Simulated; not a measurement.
# Gd2O2S, a composed functional: a self-consistent calculation at fixed positions

Program: an electronic-structure code (development build), plane waves with its own PAW datasets. The cell is strained, with displaced atoms. It was generated, and needn't be a real material.

## Input

Lengths are in Å, energies in eV and positions fractional. Keys for the starting density, mixing and convergence are left out.

```yaml
crystal:
  lattice:
    - [3.932492, -0.010963, 0.067424]
    - [-1.97574, 3.337283, -0.040289]
    - [0.116639, -0.013138, 6.671458]
  atoms:
    - { symbol: Gd, position: [0.341905, 0.675612, 0.280719] }
    - { symbol: Gd, position: [0.643042, 0.336585, 0.732291] }
    - { symbol: O, position: [0.314059, 0.642634, 0.64126] }
    - { symbol: O, position: [0.675669, 0.355629, 0.373634] }
    - { symbol: S, position: [0.99575, 0.014745, 0.004423] }
kpoints:
  mp_grid: { grid: [5, 5, 3], shift: [0.5, 0.0, 0.0] }
magnetization:
  spin_polarized: false
scf:
  occupations: { method: fermi_dirac }
  lower_state_search: standard
hamiltonian:
  pseudopotentials: { kind: paw }
  xc: { exchange: r2scan, correlation: pbe }
basis:
  ecutwfc: 500
```

## Result

- Free energy: -20727.8354 eV per cell, -4145.5671 eV per atom (its zero depends on the PAW datasets)
- Energy extrapolated to zero smearing: -20727.7173 eV per cell
- Valence electrons: 54
- k-points at the start of the run: 38
- Spin: not polarised

Electrons near each atom are the smooth valence density's integral over a sphere (radii in Å: Gd 1.40, O 0.95, S 1.32). The spheres may overlap, only waves up to 11 Å⁻¹ are summed, and the values aren't ionic charges.

| Atom | Electrons |
|---|---|
| Gd 1 | 15.74 |
| Gd 2 | 15.76 |
| O 3 | 5.72 |
| O 4 | 5.72 |
| S 5 | 5.47 |

Long-wave Fourier components of the smooth valence density, as the integral over the cell of the density times exp(-iG·r), in electrons:

| h k l | d, Å | Re | Im |
|---|---|---|---|
| 0 0 1 | 6.668 | -7.20 | 0.41 |
| 1 -1 0 | 3.394 | -11.0 | -0.56 |
| 1 0 0 | 3.377 | -14.4 | -0.68 |
| 0 0 2 | 3.334 | -19.5 | 1.69 |
| 0 1 0 | 3.332 | -13.9 | 0.09 |
| 1 -1 1 | 3.064 | 19.8 | 1.23 |
| 1 0 1 | 3.047 | -3.39 | -0.23 |
| 1 -1 -1 | 2.986 | -5.63 | -1.14 |
| 0 1 -1 | 2.985 | -4.65 | 0.26 |
| 1 0 -1 | 2.980 | 17.5 | 1.49 |
| 0 1 1 | 2.976 | 20.5 | -1.80 |
| 1 -1 2 | 2.417 | 11.1 | -0.38 |
| 1 0 2 | 2.406 | 8.58 | -0.12 |
| 0 1 -2 | 2.361 | 8.13 | -0.08 |

This state isn't known to be the ground state. Spin polarisation was switched off, and a magnetic state may lie much lower.
